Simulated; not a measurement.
# TiS2Li, a composed functional: a self-consistent calculation at fixed positions

Program: an electronic-structure code (development build), plane waves with its own PAW datasets. The cell is strained, with displaced atoms. It was generated, and needn't be a real material.

## Input

Lengths are in Å, energies in eV and positions fractional. Keys for the starting density, mixing and convergence are left out.

```yaml
crystal:
  lattice:
    - [3.330055, 0.006187, 0.003028]
    - [-1.659669, 2.878618, -0.009151]
    - [0.005064, -0.014747, 5.586651]
  atoms:
    - { symbol: Ti, position: [0.980881, 0.985549, 5.3e-05] }
    - { symbol: S, position: [0.290213, 0.614557, 0.236804] }
    - { symbol: S, position: [0.656171, 0.350984, 0.738615] }
    - { symbol: Li, position: [0.070428, 0.04499, 0.497521] }
kpoints:
  mp_grid: { grid: [6, 6, 3], shift: [0.5, 0.0, 0.0] }
magnetization:
  spin_polarized: false
scf:
  occupations: { method: fermi_dirac }
  lower_state_search: "off"
hamiltonian:
  pseudopotentials: { kind: paw }
  xc: { exchange: r2scan, correlation: pbe }
basis:
  ecutwfc: 500
```

## Result

- Free energy: -4527.1807 eV per cell, -1131.7952 eV per atom (its zero depends on the PAW datasets)
- Energy extrapolated to zero smearing: -4527.1520 eV per cell
- Valence electrons: 27
- k-points at the start of the run: 54
- Spin: not polarised

Electrons near each atom are the smooth valence density's integral over a sphere (radii in Å: Ti 1.40, S 1.32, Li 1.40). The spheres may overlap, only waves up to 11 Å⁻¹ are summed, and the values aren't ionic charges.

| Atom | Electrons |
|---|---|
| Ti 1 | 11.38 |
| S 2 | 5.74 |
| S 3 | 5.66 |
| Li 4 | 3.54 |

Long-wave Fourier components of the smooth valence density, as its integral over the cell times exp(-iG·r), in electrons:

| h k l | d, Å | Re | Im |
|---|---|---|---|
| 0 0 1 | 5.587 | 7.64 | -0.02 |
| 1 0 0 | 2.888 | 6.66 | -0.32 |
| 0 1 0 | 2.882 | 5.41 | -0.26 |
| 1 -1 0 | 2.879 | 6.91 | -0.21 |
| 0 0 2 | 2.793 | 3.93 | -0.69 |
| 1 0 -1 | 2.567 | 8.31 | 1.88 |
| 0 1 -1 | 2.567 | 1.77 | 1.00 |
| 1 0 1 | 2.564 | 1.27 | 0.60 |
| 1 -1 1 | 2.563 | 8.18 | 0.94 |
| 0 1 1 | 2.555 | 7.38 | 1.57 |
| 1 -1 -1 | 2.555 | 1.05 | 0.55 |
| 0 1 -2 | 2.011 | 7.28 | -0.07 |
| 1 -1 2 | 2.009 | 6.97 | 0.08 |
| 1 0 -2 | 2.009 | 6.83 | -0.09 |

This state isn't known to be the ground state.
